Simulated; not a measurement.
# Nb2Mn2P2F2, r2SCAN: a self-consistent calculation at fixed positions

Program: an electronic-structure code (development build), plane waves with its own PAW datasets. The cell is a known structure type with other elements put in, then strained and with its atoms displaced. It was generated, and needn't be a real material.

## Input

Lengths are in Å, energies in eV and positions fractional. Keys for the starting density, mixing and convergence are left out.

```yaml
crystal:
  lattice:
    - [3.789122, 0.002725, -0.004833]
    - [0.002725, 3.785739, -0.001387]
    - [-0.010991, -0.003153, 8.599795]
  atoms:
    - { symbol: Nb, position: [0.221391, 0.202019, 0.345054] }
    - { symbol: Nb, position: [0.769491, 0.745355, 0.661179] }
    - { symbol: Mn, position: [0.326777, 0.737606, 0.953762] }
    - { symbol: Mn, position: [0.712564, 0.268297, 0.004562] }
    - { symbol: P, position: [0.748317, 0.772019, 0.135925] }
    - { symbol: P, position: [0.294911, 0.22857, 0.852802] }
    - { symbol: F, position: [0.203721, 0.775838, 0.517631] }
    - { symbol: F, position: [0.730944, 0.264759, 0.488343] }
kpoints:
  mp_grid: { grid: [5, 5, 2], shift: [0.5, 0.0, 0.0] }
magnetization:
  spin_polarized: false
scf:
  occupations: { method: methfessel_paxton, width: 0.0152 }
  lower_state_search: "off"
hamiltonian:
  pseudopotentials: { kind: paw }
  xc: r2scan
basis:
  ecutwfc: 500
```

## Result

- Free energy: -20069.9509 eV per cell, -2508.7439 eV per atom (its zero depends on the PAW datasets)
- Energy extrapolated to zero smearing: -20069.9510 eV per cell
- Valence electrons: 80
- k-points at the start of the run: 26
- Spin: not polarised

Electrons near each atom are the smooth valence density's integral over a sphere (radii in Å: Nb 1.40, Mn 1.40, P 1.39, F 0.96). The spheres may overlap, only waves up to 11 Å⁻¹ are summed, and the values aren't ionic charges.

| Atom | Electrons |
|---|---|
| Nb 1 | 10.95 |
| Nb 2 | 10.99 |
| Mn 3 | 15.40 |
| Mn 4 | 15.32 |
| P 5 | 4.88 |
| P 6 | 5.46 |
| F 7 | 6.79 |
| F 8 | 6.76 |

Long-wave Fourier components of the smooth valence density, as its integral over the cell times exp(-iG·r), in electrons:

| h k l | d, Å | Re | Im |
|---|---|---|---|
| 0 0 1 | 8.600 | 7.25 | 4.39 |
| 0 0 2 | 4.300 | 26.0 | 5.91 |
| 1 0 0 | 3.789 | -5.57 | 1.41 |
| 0 1 0 | 3.786 | 1.11 | 0.38 |
| 1 0 -1 | 3.471 | -5.37 | 3.65 |
| 0 1 -1 | 3.466 | 10.3 | 2.02 |
| 1 0 1 | 3.464 | -15.5 | -0.50 |
| 0 1 1 | 3.464 | -16.9 | -2.36 |
| 0 0 3 | 2.867 | 16.4 | 6.44 |
| 1 0 -2 | 2.846 | -24.2 | 5.28 |
| 0 1 -2 | 2.842 | -12.1 | -3.44 |
| 0 1 2 | 2.840 | 7.70 | -0.85 |
| 1 0 2 | 2.839 | 11.9 | -0.69 |
| 1 1 0 | 2.680 | 14.9 | -3.70 |

This state isn't known to be the ground state.
